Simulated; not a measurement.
# Ti2Sb2Zr2, r2SCAN: a self-consistent calculation at fixed positions

Program: an electronic-structure code (development build), plane waves with its own PAW datasets. The cell is a known structure type with other elements put in, then strained and with its atoms displaced. It was generated, and needn't be a real material.

## Input

Lengths are in Å, energies in eV and positions fractional. Keys for the starting density, mixing and convergence are left out.

```yaml
crystal:
  lattice:
    - [-0.065752, 5.249081, 0.044299]
    - [3.483135, -0.044756, -0.078195]
    - [1.848689, 2.548176, -6.279384]
  atoms:
    - { symbol: Ti, position: [0.121046, 0.620595, 0.758088] }
    - { symbol: Ti, position: [0.878931, 0.369438, 0.237091] }
    - { symbol: Sb, position: [0.256865, 0.990007, 0.998838] }
    - { symbol: Sb, position: [0.745725, 0.98993, 0.00449] }
    - { symbol: Zr, position: [0.290904, 0.291345, 0.418618] }
    - { symbol: Zr, position: [0.718605, 0.72524, 0.577377] }
kpoints:
  mp_grid: { grid: [4, 5, 3], shift: [0.0, 0.5, 0.5] }
magnetization:
  spin_polarized: false
scf:
  occupations: { method: fermi_dirac }
  lower_state_search: "off"
hamiltonian:
  pseudopotentials: { kind: paw }
  xc: r2scan
basis:
  ecutwfc: 500
```

## Result

- Free energy: -26394.3105 eV per cell, -4399.0517 eV per atom (its zero depends on the PAW datasets)
- Energy extrapolated to zero smearing: -26394.1854 eV per cell
- Valence electrons: 78
- k-points at the start of the run: 31
- Spin: not polarised

Electrons near each atom are the smooth valence density's integral over a sphere (radii in Å: Ti 1.40, Sb 1.40, Zr 1.40). The spheres may overlap, only waves up to 11 Å⁻¹ are summed, and the values aren't ionic charges.

| Atom | Electrons |
|---|---|
| Ti 1 | 11.36 |
| Ti 2 | 11.42 |
| Sb 3 | 13.60 |
| Sb 4 | 13.62 |
| Zr 5 | 10.13 |
| Zr 6 | 10.13 |

Long-wave Fourier components of the smooth valence density, as its integral over the cell times exp(-iG·r), in electrons:

| h k l | d, Å | Re | Im |
|---|---|---|---|
| 0 0 1 | 6.257 | 9.80 | -0.48 |
| 1 0 0 | 4.867 | 9.38 | 0.13 |
| 1 0 1 | 4.811 | 9.21 | 0.31 |
| 0 1 1 | 3.392 | 3.46 | 0.63 |
| 0 1 0 | 3.315 | 5.26 | 1.00 |
| 1 0 -1 | 3.291 | -2.53 | -0.21 |
| 1 0 2 | 3.240 | -0.87 | -0.35 |
| 0 0 2 | 3.128 | 10.4 | -0.67 |
| 1 -1 0 | 2.934 | -3.56 | 0.74 |
| 1 1 1 | 2.867 | -3.34 | -1.44 |
| 0 1 2 | 2.732 | 32.0 | 1.00 |
| 1 -1 -1 | 2.705 | -11.1 | 0.01 |
| 1 1 2 | 2.635 | -9.87 | 0.39 |
| 2 0 1 | 2.624 | 6.91 | 0.17 |

This state isn't known to be the ground state.
